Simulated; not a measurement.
# SnHgK2Se4, a composed functional: a self-consistent calculation at fixed positions

Program: an electronic-structure code (development build), plane waves with its own PAW datasets. The cell is strained, with displaced atoms. It was generated, and needn't be a real material.

## Input

Lengths are in Å, energies in eV and positions fractional. Keys for the starting density, mixing and convergence are left out.

```yaml
crystal:
  lattice:
    - [-4.063335, 4.146629, 3.532952]
    - [4.016282, -4.047851, 3.363654]
    - [4.014648, 3.999164, -3.418278]
  atoms:
    - { symbol: Sn, position: [0.512769, 0.488158, 0.998257] }
    - { symbol: Hg, position: [0.979617, 0.997779, 0.979869] }
    - { symbol: K, position: [0.514226, 0.002896, 0.503005] }
    - { symbol: K, position: [0.968244, 0.488376, 0.499271] }
    - { symbol: Se, position: [0.589505, 0.56016, 0.652235] }
    - { symbol: Se, position: [0.470101, 0.115863, 0.008442] }
    - { symbol: Se, position: [0.907732, 0.927377, 0.34829] }
    - { symbol: Se, position: [0.065406, 0.442821, 0.989471] }
kpoints:
  mp_grid: { grid: [4, 4, 3], shift: [0.0, 0.5, 0.0] }
magnetization:
  spin_polarized: false
scf:
  occupations: { method: fermi_dirac }
  lower_state_search: "off"
hamiltonian:
  pseudopotentials: { kind: paw }
  xc: { exchange: { pbe: 0.79, b88: 0.21 }, correlation: pbe }
basis:
  ecutwfc: 420
```

## Result

- Free energy: -44818.8735 eV per cell, -5602.3592 eV per atom (its zero depends on the PAW datasets)
- Energy extrapolated to zero smearing: -44818.8732 eV per cell
- Valence electrons: 116
- k-points at the start of the run: 24
- Spin: not polarised

Electrons near each atom are the smooth valence density's integral over a sphere (radii in Å: Sn 1.40, Hg 1.40, K 1.40, Se 1.40). The spheres may overlap, only waves up to 11 Å⁻¹ are summed, and the values aren't ionic charges.

| Atom | Electrons |
|---|---|
| Sn 1 | 12.28 |
| Hg 2 | 18.56 |
| K 3 | 7.84 |
| K 4 | 7.86 |
| Se 5 | 15.03 |
| Se 6 | 15.09 |
| Se 7 | 14.98 |
| Se 8 | 14.90 |

Long-wave Fourier components of the smooth valence density, as its integral over the cell times exp(-iG·r), in electrons:

| h k l | d, Å | Re | Im |
|---|---|---|---|
| 1 -1 0 | 5.751 | 23.3 | -2.44 |
| 0 0 1 | 5.684 | 26.1 | 2.60 |
| 1 0 0 | 5.337 | 4.41 | 12.1 |
| 1 0 -1 | 5.266 | 4.54 | -0.15 |
| 0 1 0 | 5.197 | 2.58 | -4.16 |
| 0 1 -1 | 5.190 | 2.44 | -0.60 |
| 1 -1 1 | 4.071 | 7.65 | 1.37 |
| 1 -1 -1 | 4.015 | 3.82 | -1.91 |
| 1 1 -1 | 3.447 | -12.2 | 6.84 |
| 2 -1 0 | 3.268 | 5.86 | 38.8 |
| 2 -1 -1 | 3.236 | 5.68 | 32.7 |
| 1 0 1 | 3.226 | 3.86 | -26.0 |
| 1 -2 1 | 3.184 | 9.21 | -31.6 |
| 0 1 1 | 3.181 | 3.09 | -33.1 |

This state isn't known to be the ground state.
